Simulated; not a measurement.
# Tl4Na4, r2SCAN: a self-consistent calculation at fixed positions

Program: an electronic-structure code (development build), plane waves with its own PAW datasets. The cell is a slab in vacuum. It was generated, and needn't be a real material.

## Input

Lengths are in Å, energies in eV and positions fractional. Keys for the starting density, mixing and convergence are left out.

```yaml
crystal:
  lattice:
    - [5.351093, 0.0, 0.0]
    - [0.034145, 5.204564, 0.0]
    - [0.0, 0.0, 17.129208]
  atoms:
    - { symbol: Tl, position: [0.394466, 0.372804, 0.047901] }
    - { symbol: Tl, position: [0.820268, 0.827955, 0.280586] }
    - { symbol: Tl, position: [0.368857, 0.89942, 0.166622] }
    - { symbol: Tl, position: [0.861539, 0.343203, 0.397221] }
    - { symbol: Na, position: [0.85812, 0.862883, 0.054202] }
    - { symbol: Na, position: [0.364811, 0.374912, 0.273863] }
    - { symbol: Na, position: [0.860253, 0.36166, 0.158873] }
    - { symbol: Na, position: [0.380544, 0.838642, 0.389873] }
kpoints:
  mp_grid: { grid: [4, 4, 1], shift: [0.0, 0.0, 0.0] }
magnetization:
  spin_polarized: false
scf:
  occupations: { method: methfessel_paxton, width: 0.0589 }
  lower_state_search: "off"
hamiltonian:
  pseudopotentials: { kind: paw }
  xc: r2scan
basis:
  ecutwfc: 500
```

## Result

- Free energy: -51788.2128 eV per cell, -6473.5266 eV per atom (its zero depends on the PAW datasets)
- Energy extrapolated to zero smearing: -51788.2126 eV per cell
- Valence electrons: 88
- k-points at the start of the run: 10
- Spin: not polarised

Electrons near each atom are the smooth valence density's integral over a sphere (radii in Å: Tl 1.40, Na 1.40). The spheres may overlap, only waves up to 11 Å⁻¹ are summed, and the values aren't ionic charges.

| Atom | Electrons |
|---|---|
| Tl 1 | 11.23 |
| Tl 2 | 11.30 |
| Tl 3 | 11.30 |
| Tl 4 | 11.22 |
| Na 5 | 8.19 |
| Na 6 | 8.27 |
| Na 7 | 8.26 |
| Na 8 | 8.20 |

Long-wave Fourier components of the smooth valence density, as its integral over the cell times exp(-iG·r), in electrons:

| h k l | d, Å | Re | Im |
|---|---|---|---|
| 0 0 1 | 17.129 | 10.9 | -59.8 |
| 0 0 2 | 8.565 | -7.46 | -3.43 |
| 0 0 3 | 5.710 | 9.18 | -17.2 |
| 1 0 0 | 5.351 | -5.11 | 4.23 |
| 0 1 0 | 5.205 | -1.18 | 0.14 |
| 1 0 1 | 5.108 | -1.59 | -0.93 |
| 1 0 -1 | 5.108 | -8.23 | -7.01 |
| 0 1 1 | 4.980 | 3.09 | -1.79 |
| 0 1 -1 | 4.980 | -1.90 | 0.16 |
| 1 0 2 | 4.538 | -3.72 | 2.40 |
| 1 0 -2 | 4.538 | 4.46 | -3.91 |
| 0 1 2 | 4.448 | -4.20 | -8.09 |
| 0 1 -2 | 4.448 | -2.55 | -2.82 |
| 0 0 4 | 4.282 | -6.75 | -5.41 |

This state isn't known to be the ground state.
